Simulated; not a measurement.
# Al2CsLiSi2, HSE06: a self-consistent calculation at fixed positions

Program: an electronic-structure code (development build), plane waves with its own PAW datasets. The cell is a crystal's, with a point defect. It was generated, and needn't be a real material.

## Input

Lengths are in Å, energies in eV and positions fractional. Keys for the starting density, mixing and convergence are left out.

```yaml
crystal:
  lattice:
    - [-3.259313, 0.020227, 3.300005]
    - [3.282275, 0.00999, 3.322966]
    - [-0.010237, 6.623278, 0.030216]
  atoms:
    - { symbol: Al, position: [0.00578, 0.994469, 0.994804] }
    - { symbol: Al, position: [0.491858, 0.527392, 0.499607] }
    - { symbol: Cs, position: [0.001529, 0.996524, 0.505868] }
    - { symbol: Li, position: [0.49383, 0.517634, 0.012256] }
    - { symbol: Si, position: [0.011985, 0.502125, 0.260199] }
    - { symbol: Si, position: [0.489333, 0.007398, 0.730805] }
kpoints:
  mp_grid: { grid: [2, 2, 2], shift: [0, 0, 0] }
magnetization:
  spin_polarized: false
scf:
  occupations: { method: gaussian, width: 0.0462 }
hamiltonian:
  pseudopotentials: { kind: paw }
  xc: hse06
basis:
  ecutwfc: 420
```

## Result

The hybrid ran on the mesh above. Its free energy and density were then corrected to a 4×4×3 mesh, by adding the change that a PBE run showed between the two meshes.

- Free energy: -8224.7331 eV per cell, -1370.7888 eV per atom (its zero depends on the PAW datasets)
- Valence electrons: 26
- k-points at the start of the run: 8
- Spin: not polarised

Electrons near each atom are the smooth valence density's integral over a sphere (radii in Å: Al 1.40, Cs 1.40, Li 1.40, Si 1.40). The spheres may overlap, only waves up to 11 Å⁻¹ are summed, and the values aren't ionic charges.

| Atom | Electrons |
|---|---|
| Al 1 | 1.76 |
| Al 2 | 1.85 |
| Cs 3 | 6.93 |
| Li 4 | 2.44 |
| Si 5 | 3.16 |
| Si 6 | 3.20 |

Long-wave Fourier components of the smooth valence density, as its integral over the cell times exp(-iG·r), in electrons:

| h k l | d, Å | Re | Im |
|---|---|---|---|
| 0 0 1 | 6.623 | -4.98 | 0.09 |
| 0 1 0 | 4.670 | 3.36 | 0.60 |
| 1 0 0 | 4.638 | 3.30 | -0.62 |
| 0 1 1 | 3.824 | -4.37 | 4.14 |
| 1 0 1 | 3.814 | -4.30 | -3.36 |
| 0 1 -1 | 3.809 | -4.59 | -4.09 |
| 1 0 -1 | 3.784 | -4.23 | 3.30 |
| 0 0 2 | 3.312 | 4.08 | -0.64 |
| 1 1 0 | 3.311 | 4.01 | -0.09 |
| 1 -1 0 | 3.271 | 3.91 | 0.23 |
| 1 1 1 | 2.973 | -0.78 | -0.14 |
| 1 1 -1 | 2.951 | -0.98 | -0.10 |
| 1 -1 1 | 2.936 | -0.68 | 0.24 |
| 1 -1 -1 | 2.929 | -1.02 | 0.26 |

This state isn't known to be the ground state.
